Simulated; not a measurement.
# Cu4Fe4S8Pt, r2SCAN: a self-consistent calculation at fixed positions

Program: an electronic-structure code (development build), plane waves with its own PAW datasets. The cell is a crystal's, with a point defect. It was generated, and needn't be a real material.

## Input

Lengths are in Å, energies in eV and positions fractional. Keys for the starting density, mixing and convergence are left out.

```yaml
crystal:
  lattice:
    - [5.209317, 0.007764, -0.020268]
    - [0.007764, 5.213901, 0.006947]
    - [-0.040495, 0.013881, 10.425711]
  atoms:
    - { symbol: Cu, position: [0.001821, 0.073749, 0.004752] }
    - { symbol: Cu, position: [0.02338, 0.964553, 0.496671] }
    - { symbol: Cu, position: [0.015803, 0.971704, 0.260877] }
    - { symbol: Cu, position: [0.999825, 0.005907, 0.772025] }
    - { symbol: Fe, position: [0.998753, 0.519939, 0.010201] }
    - { symbol: Fe, position: [0.523999, 0.975049, 0.998167] }
    - { symbol: Fe, position: [0.960315, 0.469209, 0.498007] }
    - { symbol: Fe, position: [0.513093, 0.019702, 0.489284] }
    - { symbol: S, position: [0.290208, 0.280196, 0.117687] }
    - { symbol: S, position: [0.236592, 0.770005, 0.847371] }
    - { symbol: S, position: [0.713357, 0.738334, 0.112227] }
    - { symbol: S, position: [0.743312, 0.241808, 0.851925] }
    - { symbol: S, position: [0.195844, 0.758236, 0.38997] }
    - { symbol: S, position: [0.242923, 0.281232, 0.62154] }
    - { symbol: S, position: [0.730995, 0.30454, 0.380728] }
    - { symbol: S, position: [0.722425, 0.72703, 0.61459] }
    - { symbol: Pt, position: [0.261327, 0.366764, 0.315559] }
kpoints:
  mp_grid: { grid: [4, 4, 2], shift: [0.0, 0.0, 0.0] }
magnetization:
  spin_polarized: false
scf:
  occupations: { method: fermi_dirac }
  lower_state_search: "off"
hamiltonian:
  pseudopotentials: { kind: paw }
  xc: r2scan
total_charge: 1
basis:
  ecutwfc: 500
```

## Result

- Free energy: -64257.8259 eV per cell, -3779.8721 eV per atom (its zero depends on the PAW datasets)
- Energy extrapolated to zero smearing: -64257.5915 eV per cell
- Valence electrons: 205
- k-points at the start of the run: 20
- Spin: not polarised

Electrons near each atom are the smooth valence density's integral over a sphere (radii in Å: Cu 1.40, Fe 1.40, S 1.32, Pt 1.40). The spheres may overlap, only waves up to 11 Å⁻¹ are summed, and the values aren't ionic charges.

| Atom | Electrons |
|---|---|
| Cu 1 | 18.99 |
| Cu 2 | 19.54 |
| Cu 3 | 18.94 |
| Cu 4 | 19.43 |
| Fe 5 | 15.70 |
| Fe 6 | 15.99 |
| Fe 7 | 16.75 |
| Fe 8 | 15.83 |
| S 9 | 5.77 |
| S 10 | 5.61 |
| S 11 | 5.65 |
| S 12 | 5.52 |
| S 13 | 6.66 |
| S 14 | 5.34 |
| S 15 | 5.80 |
| S 16 | 5.36 |
| Pt 17 | 17.39 |

Long-wave Fourier components of the smooth valence density, as its integral over the cell times exp(-iG·r), in electrons:

| h k l | d, Å | Re | Im |
|---|---|---|---|
| 0 0 1 | 10.425 | -7.28 | -16.9 |
| 0 1 0 | 5.214 | 52.8 | -12.8 |
| 0 0 2 | 5.213 | 46.9 | 18.1 |
| 1 0 0 | 5.209 | 65.4 | -12.3 |
| 1 0 -1 | 4.674 | 14.8 | 5.66 |
| 0 1 1 | 4.668 | -1.38 | 10.1 |
| 0 1 -1 | 4.658 | 11.5 | -9.13 |
| 1 0 1 | 4.645 | -13.8 | 6.25 |
| 1 0 -2 | 3.699 | -8.15 | 9.02 |
| 0 1 2 | 3.691 | 10.8 | 5.87 |
| 1 1 0 | 3.691 | 3.82 | 2.57 |
| 0 1 -2 | 3.681 | -2.26 | -3.97 |
| 1 -1 0 | 3.680 | 20.5 | 3.92 |
| 1 0 2 | 3.670 | 9.89 | 19.4 |

This state isn't known to be the ground state.
